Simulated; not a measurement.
# S4GaAlCd, a composed functional: a self-consistent calculation at fixed positions

Program: an electronic-structure code (development build), plane waves with its own PAW datasets. The cell is a known structure type with other elements put in, at an estimated volume, with no exact symmetry. It was generated, and needn't be a real material.

## Input

Lengths are in Å, energies in eV and positions fractional. Keys for the starting density, mixing and convergence are left out.

```yaml
crystal:
  lattice:
    - [3.88579457, -0.00080125, -0.03215674]
    - [-1.94359147, 3.38088778, 0.00202576]
    - [-0.10451995, -0.05274203, 12.49849057]
  atoms:
    - { symbol: S, position: [0.003637, 0.006361, 0.337484] }
    - { symbol: S, position: [0.338157, 0.656852, 0.105388] }
    - { symbol: Ga, position: [0.344376, 0.665291, 0.282303] }
    - { symbol: Al, position: [0.337858, 0.671849, 0.803092] }
    - { symbol: Cd, position: [0.008463, 0.001038, 0.540242] }
    - { symbol: S, position: [0.667318, 0.318568, 0.92179] }
    - { symbol: S, position: [0.335716, 0.678314, 0.60942] }
kpoints:
  mp_grid: { grid: [5, 5, 2], shift: [0.5, 0.5, 0.0] }
magnetization:
  spin_polarized: false
scf:
  occupations: { method: methfessel_paxton, width: 0.0289 }
  lower_state_search: "off"
hamiltonian:
  pseudopotentials: { kind: paw }
  xc: { exchange: { rpw86: 0.42, pbe: 0.58 }, correlation: lda }
basis:
  ecutwfc: 420
```

## Result

- Free energy: -16415.5264 eV per cell, -2345.0752 eV per atom (its zero depends on the PAW datasets)
- Energy extrapolated to zero smearing: -16415.5264 eV per cell
- Valence electrons: 60
- k-points at the start of the run: 26
- Spin: not polarised

Electrons near each atom are the smooth valence density's integral over a sphere (radii in Å: S 1.32, Ga 1.40, Al 1.40, Cd 1.40). The spheres may overlap, only waves up to 11 Å⁻¹ are summed, and the values aren't ionic charges.

| Atom | Electrons |
|---|---|
| S 1 | 5.48 |
| S 2 | 5.17 |
| Ga 3 | 12.26 |
| Al 4 | 1.75 |
| Cd 5 | 18.97 |
| S 6 | 5.05 |
| S 7 | 5.59 |

Long-wave Fourier components of the smooth valence density, as its integral over the cell times exp(-iG·r), in electrons:

| h k l | d, Å | Re | Im |
|---|---|---|---|
| 0 0 1 | 12.497 | -18.2 | -7.09 |
| 0 0 2 | 6.248 | 6.22 | -4.22 |
| 0 0 3 | 4.166 | -2.27 | 22.3 |
| 0 1 0 | 3.380 | 8.04 | 11.3 |
| 1 -1 0 | 3.369 | 8.27 | 11.6 |
| 1 0 0 | 3.368 | 7.07 | -12.1 |
| 0 1 -1 | 3.270 | -24.4 | -8.81 |
| 1 0 -1 | 3.267 | -7.46 | -0.53 |
| 1 -1 -1 | 3.262 | -25.1 | -6.42 |
| 0 1 1 | 3.256 | -7.28 | 1.03 |
| 1 -1 1 | 3.245 | -6.44 | 0.54 |
| 1 0 1 | 3.237 | -23.8 | 9.52 |
| 0 0 4 | 3.124 | 5.44 | -21.1 |
| 1 0 -2 | 2.988 | 17.6 | 11.5 |

This state isn't known to be the ground state.
